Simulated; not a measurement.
# As2BRu2, r2SCAN: a self-consistent calculation at fixed positions

Program: an electronic-structure code (development build), plane waves with its own PAW datasets. The cell is a slab in vacuum. It was generated, and needn't be a real material.

## Input

Lengths are in Å, energies in eV and positions fractional. Keys for the starting density, mixing and convergence are left out.

```yaml
crystal:
  lattice:
    - [5.046691, 0.0, 0.0]
    - [0.011536, 5.967666, 0.0]
    - [0.0, 0.0, 18.32286467]
  atoms:
    - { symbol: As, position: [0.245285, 0.293021, 0.46390126], spin: 0.0 }
    - { symbol: As, position: [0.275926, 0.915865, 0.53609874], spin: 0.0 }
    - { symbol: B, position: [0.771135, 0.127075, 0.49632579], spin: 0.0 }
    - { symbol: Ru, position: [0.011573, 0.574946, 0.49743776], spin: 2.0 }
    - { symbol: Ru, position: [0.508198, 0.618602, 0.50496497], spin: -2.0 }
kpoints:
  mp_grid: { grid: [4, 3, 1], shift: [0.5, 0.5, 0.0] }
magnetization:
  spin_polarized: true
scf:
  occupations: { method: fermi_dirac }
hamiltonian:
  pseudopotentials: { kind: paw }
  xc: r2scan
efield:
  axis: 3
  dipole_correction: true
basis:
  ecutwfc: 500
```

## Result

- Free energy: -21657.5161 eV per cell, -4331.5032 eV per atom (its zero depends on the PAW datasets)
- Energy extrapolated to zero smearing: -21657.4569 eV per cell
- Valence electrons: 65
- k-points at the start of the run: 6
- Spin: collinear
- Total spin moment of the cell: about -1.3 μB

Electrons near each atom are the smooth valence density's integral over a sphere (radii in Å: As 1.40, B 1.15, Ru 1.40). The spheres may overlap, only waves up to 11 Å⁻¹ are summed, and the values aren't ionic charges. The spin moments are the program's own, from other spheres that don't overlap.

| Atom | Electrons | Spin moment, μB |
|---|---|---|
| As 1 | 14.37 | 0.01 |
| As 2 | 14.22 | 0.02 |
| B 3 | 1.93 | 0.01 |
| Ru 4 | 15.28 | -0.29 |
| Ru 5 | 15.21 | -0.71 |

Long-wave Fourier components of the smooth valence density, as its integral over the cell times exp(-iG·r), in electrons:

| h k l | d, Å | Re | Im |
|---|---|---|---|
| 0 0 1 | 18.323 | -63.2 | 0.17 |
| 0 0 2 | 9.161 | 58.3 | -0.33 |
| 0 0 3 | 6.108 | -51.0 | 0.47 |
| 0 1 0 | 5.968 | -13.1 | 7.99 |
| 0 1 1 | 5.674 | 8.56 | -4.84 |
| 0 1 -1 | 5.674 | 17.6 | -11.2 |
| 1 0 0 | 5.047 | -1.36 | -23.5 |
| 0 1 2 | 5.000 | -4.53 | 2.12 |
| 0 1 -2 | 5.000 | -21.6 | 14.1 |
| 1 0 1 | 4.865 | 1.28 | 21.5 |
| 1 0 -1 | 4.865 | 1.33 | 23.8 |
| 0 0 4 | 4.581 | 42.4 | -0.58 |
| 1 0 2 | 4.420 | -1.12 | -18.0 |
| 1 0 -2 | 4.420 | -1.21 | -22.4 |

This state isn't known to be the ground state.
